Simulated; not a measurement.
# Ag2YIn, a composed functional: a self-consistent calculation at fixed positions

Program: an electronic-structure code (development build), plane waves with its own PAW datasets. The cell is strained, with displaced atoms. It was generated, and needn't be a real material.

## Input

Lengths are in Å, energies in eV and positions fractional. Keys for the starting density, mixing and convergence are left out.

```yaml
crystal:
  lattice:
    - [-0.002199, 3.450469, 3.458862]
    - [3.421299, 0.001809, 3.454854]
    - [3.424117, 3.449279, -0.001009]
  atoms:
    - { symbol: Ag, position: [0.246567, 0.255906, 0.270946] }
    - { symbol: Ag, position: [0.76795, 0.749224, 0.738432] }
    - { symbol: "Y", position: [0.495682, 0.483281, 0.495332] }
    - { symbol: In, position: [0.008963, 0.980204, 0.009457] }
kpoints:
  mp_grid: { grid: [5, 5, 5], shift: [0.5, 0.5, 0.5] }
magnetization:
  spin_polarized: false
scf:
  occupations: { method: fermi_dirac }
  lower_state_search: "off"
hamiltonian:
  pseudopotentials: { kind: paw }
  xc: { exchange: r2scan, correlation: pbe }
basis:
  ecutwfc: 500
```

## Result

- Free energy: -24679.3177 eV per cell, -6169.8294 eV per atom (its zero depends on the PAW datasets)
- Energy extrapolated to zero smearing: -24679.2974 eV per cell
- Valence electrons: 62
- k-points at the start of the run: 63
- Spin: not polarised

Electrons near each atom are the smooth valence density's integral over a sphere (radii in Å: Ag 1.40, Y 1.40, In 1.40). The spheres may overlap, only waves up to 11 Å⁻¹ are summed, and the values aren't ionic charges.

| Atom | Electrons |
|---|---|
| Ag 1 | 18.19 |
| Ag 2 | 18.19 |
| Y 3 | 8.90 |
| In 4 | 11.51 |

Long-wave Fourier components of the smooth valence density, as the integral over the cell of the density times exp(-iG·r), in electrons:

| h k l | d, Å | Re | Im |
|---|---|---|---|
| 1 0 0 | 3.979 | 4.47 | -0.81 |
| 0 0 1 | 3.977 | -0.58 | -0.67 |
| 1 1 1 | 3.975 | 4.23 | -1.19 |
| 0 1 0 | 3.973 | 1.82 | 0.44 |
| 1 1 0 | 3.457 | -13.2 | 3.11 |
| 1 0 1 | 3.449 | -13.2 | 1.45 |
| 0 1 1 | 3.424 | -13.0 | 2.62 |
| 2 1 1 | 2.443 | 30.9 | -2.45 |
| 0 1 -1 | 2.441 | 31.0 | 1.69 |
| 1 0 -1 | 2.434 | 30.8 | -0.33 |
| 1 2 1 | 2.431 | 30.7 | -0.43 |
| 1 1 2 | 2.430 | 30.5 | -2.08 |
| 1 -1 0 | 2.430 | 30.8 | -2.01 |
| 2 1 0 | 2.084 | -0.01 | -0.22 |

This state isn't known to be the ground state.
